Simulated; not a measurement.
# Au3La3In3, a composed functional: a self-consistent calculation at fixed positions

Program: an electronic-structure code (development build), plane waves with its own PAW datasets. The cell is a known structure type with other elements put in, at an estimated volume. It was generated, and needn't be a real material.

## Input

Lengths are in Å, energies in eV and positions fractional. Keys for the starting density, mixing and convergence are left out.

```yaml
crystal:
  lattice:
    - [7.893021, 0.0, 0.0]
    - [-3.94651, 6.835561, 0.0]
    - [0.0, 0.0, 4.079769]
  atoms:
    - { symbol: Au, position: [0.0, 0.0, 0.5] }
    - { symbol: Au, position: [0.3333, 0.6667, 0.0] }
    - { symbol: Au, position: [0.6667, 0.3333, 0.0] }
    - { symbol: La, position: [0.595, 0.0, 0.5] }
    - { symbol: La, position: [0.405, 0.405, 0.5] }
    - { symbol: La, position: [0.0, 0.595, 0.5] }
    - { symbol: In, position: [0.255, 0.0, 0.0] }
    - { symbol: In, position: [0.745, 0.745, 0.0] }
    - { symbol: In, position: [0.0, 0.255, 0.0] }
kpoints:
  mp_grid: { grid: [3, 3, 5], shift: [0.0, 0.0, 0.0] }
magnetization:
  spin_polarized: false
scf:
  occupations: { method: methfessel_paxton, width: 0.0604 }
  lower_state_search: "off"
hamiltonian:
  pseudopotentials: { kind: paw }
  xc: { exchange: r2scan, correlation: pbesol }
basis:
  ecutwfc: 500
```

## Result

- Free energy: -75226.5000 eV per cell, -8358.5000 eV per atom (its zero depends on the PAW datasets)
- Energy extrapolated to zero smearing: -75226.4994 eV per cell
- Valence electrons: 129
- k-points at the start of the run: 12
- Spin: not polarised

Electrons near each atom are the smooth valence density's integral over a sphere (radii in Å: Au 1.40, La 1.40, In 1.40). The spheres may overlap, only waves up to 11 Å⁻¹ are summed, and the values aren't ionic charges.

| Atom | Electrons |
|---|---|
| Au 1 | 18.00 |
| Au 2 | 17.98 |
| Au 3 | 17.98 |
| La 4 | 8.21 |
| La 5 | 8.21 |
| La 6 | 8.21 |
| In 7 | 11.54 |
| In 8 | 11.54 |
| In 9 | 11.54 |

Long-wave Fourier components of the smooth valence density, as its integral over the cell times exp(-iG·r), in electrons:

| h k l | d, Å | Re | Im |
|---|---|---|---|
| 0 1 0 | 6.836 | 5.06 | 0.00 |
| 1 0 0 | 6.836 | 5.06 | 0.00 |
| 1 -1 0 | 6.836 | 5.04 | 0.00 |
| 0 0 1 | 4.080 | 24.8 | 0.00 |
| 1 1 0 | 3.946 | 25.5 | -7.18 |
| 1 -2 0 | 3.946 | 25.5 | -7.18 |
| 2 -1 0 | 3.946 | 25.5 | 7.18 |
| 0 1 1 | 3.503 | -15.3 | 0.00 |
| 0 1 -1 | 3.503 | -15.3 | 0.00 |
| 1 0 1 | 3.503 | -15.3 | 0.00 |
| 1 0 -1 | 3.503 | -15.3 | 0.00 |
| 1 -1 1 | 3.503 | -15.3 | 0.00 |
| 1 -1 -1 | 3.503 | -15.3 | 0.00 |
| 0 2 0 | 3.418 | -0.08 | 0.00 |

This state isn't known to be the ground state.
